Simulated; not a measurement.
# OAg2, a composed functional: a self-consistent calculation at fixed positions

Program: an electronic-structure code (development build), plane waves with its own PAW datasets. The cell matches entry 1509684 of the Crystallography Open Database, at 0.971 times its volume per atom.

## Input

Lengths are in Å, energies in eV and positions fractional. Keys for the starting density, mixing and convergence are left out.

```yaml
crystal:
  lattice:
    - [3.04227949, 0.0, 0.0]
    - [-1.52113974, 2.63469128, 0.0]
    - [0.0, 0.0, 4.89319757]
  atoms:
    - { symbol: O, position: [0.0, 0.0, 0.0] }
    - { symbol: Ag, position: [0.3333, 0.6667, 0.25] }
    - { symbol: Ag, position: [0.6667, 0.3333, 0.75] }
kpoints:
  mp_grid: { grid: [7, 7, 4], shift: [0.0, 0.0, 0.0] }
magnetization:
  spin_polarized: false
scf:
  occupations: { method: fermi_dirac, width: 0.0276 }
  lower_state_search: "off"
hamiltonian:
  pseudopotentials: { kind: paw }
  xc: { exchange: { b88: 0.55, rpbe: 0.45 }, correlation: lda }
basis:
  ecutwfc: 420
```

## Result

- Free energy: -15887.4749 eV per cell, -5295.8250 eV per atom (its zero depends on the PAW datasets)
- Energy extrapolated to zero smearing: -15887.4734 eV per cell
- Valence electrons: 44
- k-points at the start of the run: 60
- Spin: not polarised

Electrons near each atom are the smooth valence density's integral over a sphere (radii in Å: O 0.95, Ag 1.40). The spheres may overlap, only waves up to 11 Å⁻¹ are summed, and the values aren't ionic charges.

| Atom | Electrons |
|---|---|
| O 1 | 5.77 |
| Ag 2 | 18.28 |
| Ag 3 | 18.28 |

Long-wave Fourier components of the smooth valence density, as its integral over the cell times exp(-iG·r), in electrons:

| h k l | d, Å | Re | Im |
|---|---|---|---|
| 0 0 1 | 4.893 | 5.31 | 0.00 |
| 1 -1 0 | 2.635 | -7.36 | 0.00 |
| 0 1 0 | 2.635 | -7.35 | 0.00 |
| 1 0 0 | 2.635 | -7.35 | 0.00 |
| 0 0 2 | 2.447 | -17.5 | 0.00 |
| 1 -1 1 | 2.320 | 21.1 | 0.00 |
| 1 -1 -1 | 2.320 | -13.8 | 0.00 |
| 0 1 1 | 2.320 | 21.1 | 0.00 |
| 0 1 -1 | 2.320 | -13.8 | 0.00 |
| 1 0 1 | 2.320 | -13.8 | 0.00 |
| 1 0 -1 | 2.320 | 21.1 | 0.00 |
| 1 -1 2 | 1.793 | 9.77 | 0.00 |
| 1 -1 -2 | 1.793 | 9.74 | 0.00 |
| 0 1 2 | 1.793 | 9.77 | 0.00 |

This state isn't known to be the ground state.
